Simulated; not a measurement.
# SbLiPd2, a composed functional: a self-consistent calculation at fixed positions

Program: an electronic-structure code (development build), plane waves with its own PAW datasets. The cell is a known structure type with other elements put in, then strained and with its atoms displaced. It was generated, and needn't be a real material.

## Input

Lengths are in Å, energies in eV and positions fractional. Keys for the starting density, mixing and convergence are left out.

```yaml
crystal:
  lattice:
    - [-0.120338, 3.201256, 3.289571]
    - [3.184204, 0.003383, 3.16585]
    - [3.213898, 3.107229, -0.02631]
  atoms:
    - { symbol: Sb, position: [0.920194, 0.997772, 0.051844] }
    - { symbol: Li, position: [0.545407, 0.448461, 0.452895] }
    - { symbol: Pd, position: [0.215268, 0.163135, 0.194795] }
    - { symbol: Pd, position: [0.756529, 0.77553, 0.791935] }
kpoints:
  mp_grid: { grid: [3, 3, 3], shift: [0, 0, 0] }
magnetization:
  spin_polarized: false
scf:
  occupations: { method: fermi_dirac }
hamiltonian:
  pseudopotentials: { kind: paw }
  xc: { preset: r2scan0, exx: 0.352 }
basis:
  ecutwfc: 500
```

## Result

The hybrid ran on the mesh above. Its free energy and density were then corrected to a 5×5×5 mesh, by adding the change that an r2SCAN run showed between the two meshes.

- Free energy: -20673.8680 eV per cell, -5168.4670 eV per atom (its zero depends on the PAW datasets)
- Valence electrons: 54
- k-points at the start of the run: 14
- Spin: not polarised

Electrons near each atom are the smooth valence density's integral over a sphere (radii in Å: Sb 1.40, Li 1.40, Pd 1.40). The spheres may overlap, only waves up to 11 Å⁻¹ are summed, and the values aren't ionic charges.

| Atom | Electrons |
|---|---|
| Sb 1 | 13.47 |
| Li 2 | 3.00 |
| Pd 3 | 17.66 |
| Pd 4 | 17.59 |

Long-wave Fourier components of the smooth valence density, as the integral over the cell of the density times exp(-iG·r), in electrons:

| h k l | d, Å | Re | Im |
|---|---|---|---|
| 1 0 0 | 3.843 | 10.8 | 5.97 |
| 0 0 1 | 3.695 | 15.9 | -3.56 |
| 1 1 1 | 3.660 | -10.1 | -4.84 |
| 0 1 0 | 3.654 | 17.4 | 1.27 |
| 0 1 1 | 3.256 | -8.56 | -6.33 |
| 1 1 0 | 3.237 | -11.0 | -1.40 |
| 1 0 1 | 3.151 | -10.9 | -1.26 |
| 1 0 -1 | 2.350 | 24.2 | 5.14 |
| 1 -1 0 | 2.296 | 24.7 | 0.50 |
| 2 1 1 | 2.292 | 16.7 | 8.74 |
| 1 2 1 | 2.245 | 14.0 | 5.86 |
| 1 1 2 | 2.234 | 15.2 | 2.86 |
| 0 1 -1 | 2.225 | 24.8 | 4.84 |
| 1 -1 -1 | 2.002 | 10.6 | 4.37 |

This state isn't known to be the ground state.
